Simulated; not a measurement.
# Br12C4H4, a composed functional: a self-consistent calculation at fixed positions

Program: an electronic-structure code (development build), plane waves with its own PAW datasets. The cell is a crystal's, with a point defect. It was generated, and needn't be a real material.

## Input

Lengths are in Å, energies in eV and positions fractional. Keys for the starting density, mixing and convergence are left out.

```yaml
crystal:
  lattice:
    - [9.535633, 5.507255, -0.13188]
    - [-3.137278, 5.435781, 0.072359]
    - [-0.117658, 0.028336, 7.276322]
  atoms:
    - { symbol: Br, position: [0.34533, 0.279553, 0.991262] }
    - { symbol: Br, position: [0.84204, 0.772882, 0.994996] }
    - { symbol: Br, position: [0.027824, 0.664967, 0.495096] }
    - { symbol: Br, position: [0.526435, 0.153065, 0.50062] }
    - { symbol: Br, position: [0.175368, 0.870224, 0.000401] }
    - { symbol: Br, position: [0.67416, 0.383832, 0.994351] }
    - { symbol: Br, position: [0.157681, 0.22069, 0.49612] }
    - { symbol: C, position: [0.655067, 0.704592, 0.505446] }
    - { symbol: Br, position: [0.48067, 0.83983, 0.004606] }
    - { symbol: Br, position: [0.968482, 0.343976, 0.999212] }
    - { symbol: Br, position: [0.313711, 0.626368, 0.50158] }
    - { symbol: Br, position: [0.821626, 0.128929, 0.508401] }
    - { symbol: C, position: [0.333652, 0.999247, 0.086726] }
    - { symbol: C, position: [0.830765, 0.504873, 0.082252] }
    - { symbol: Br, position: [0.168082, 0.494743, 0.576177] }
    - { symbol: C, position: [0.663858, 0.995614, 0.589554] }
    - { symbol: H, position: [0.332796, 0.004896, 0.236236] }
    - { symbol: H, position: [0.82865, 0.504808, 0.22546] }
    - { symbol: H, position: [0.167376, 0.507311, 0.732517] }
    - { symbol: H, position: [0.666667, 0.997449, 0.732292] }
kpoints:
  mp_grid: { grid: [2, 3, 3], shift: [0.5, 0.5, 0.5] }
magnetization:
  spin_polarized: false
scf:
  occupations: { method: fermi_dirac }
  lower_state_search: "off"
hamiltonian:
  pseudopotentials: { kind: paw }
  xc:
    exchange: { pbe: { weight: 1.0, kappa: 0.507, mu: 0.206 } }
    correlation: lyp
basis:
  ecutwfc: 420
```

## Result

- Free energy: -34267.6849 eV per cell, -1713.3842 eV per atom (its zero depends on the PAW datasets)
- Energy extrapolated to zero smearing: -34267.5155 eV per cell
- Valence electrons: 104
- k-points at the start of the run: 9
- Spin: not polarised

Electrons near each atom are the smooth valence density's integral over a sphere (radii in Å: Br 1.40, C 1.06, H 0.66). The spheres may overlap, only waves up to 11 Å⁻¹ are summed, and the values aren't ionic charges.

| Atom | Electrons |
|---|---|
| Br 1 | 6.21 |
| Br 2 | 6.35 |
| Br 3 | 6.58 |
| Br 4 | 6.18 |
| Br 5 | 6.07 |
| Br 6 | 6.10 |
| Br 7 | 6.78 |
| C 8 | 3.03 |
| Br 9 | 6.05 |
| Br 10 | 6.16 |
| Br 11 | 6.66 |
| Br 12 | 6.07 |
| C 13 | 3.99 |
| C 14 | 4.22 |
| Br 15 | 8.63 |
| C 16 | 3.96 |
| H 17 | 0.87 |
| H 18 | 0.93 |
| H 19 | 1.06 |
| H 20 | 0.94 |

Long-wave Fourier components of the smooth valence density, as its integral over the cell times exp(-iG·r), in electrons:

| h k l | d, Å | Re | Im |
|---|---|---|---|
| 1 0 0 | 11.009 | 2.46 | -3.92 |
| 0 0 1 | 7.273 | 0.28 | 1.66 |
| 0 1 0 | 6.275 | -2.27 | -1.45 |
| 1 0 -1 | 6.137 | -2.28 | 3.88 |
| 1 0 1 | 6.003 | -2.33 | 4.07 |
| 2 0 0 | 5.505 | -9.71 | -0.71 |
| 1 1 0 | 5.453 | -11.3 | 2.67 |
| 1 -1 0 | 5.450 | -12.3 | -0.04 |
| 0 1 1 | 4.806 | 1.05 | 1.58 |
| 0 1 -1 | 4.698 | 0.02 | 2.61 |
| 2 0 -1 | 4.441 | -6.97 | 18.2 |
| 1 -1 -1 | 4.430 | 10.7 | -20.5 |
| 1 1 1 | 4.380 | -9.15 | -21.2 |
| 1 1 -1 | 4.346 | 7.53 | -20.7 |

This state isn't known to be the ground state.
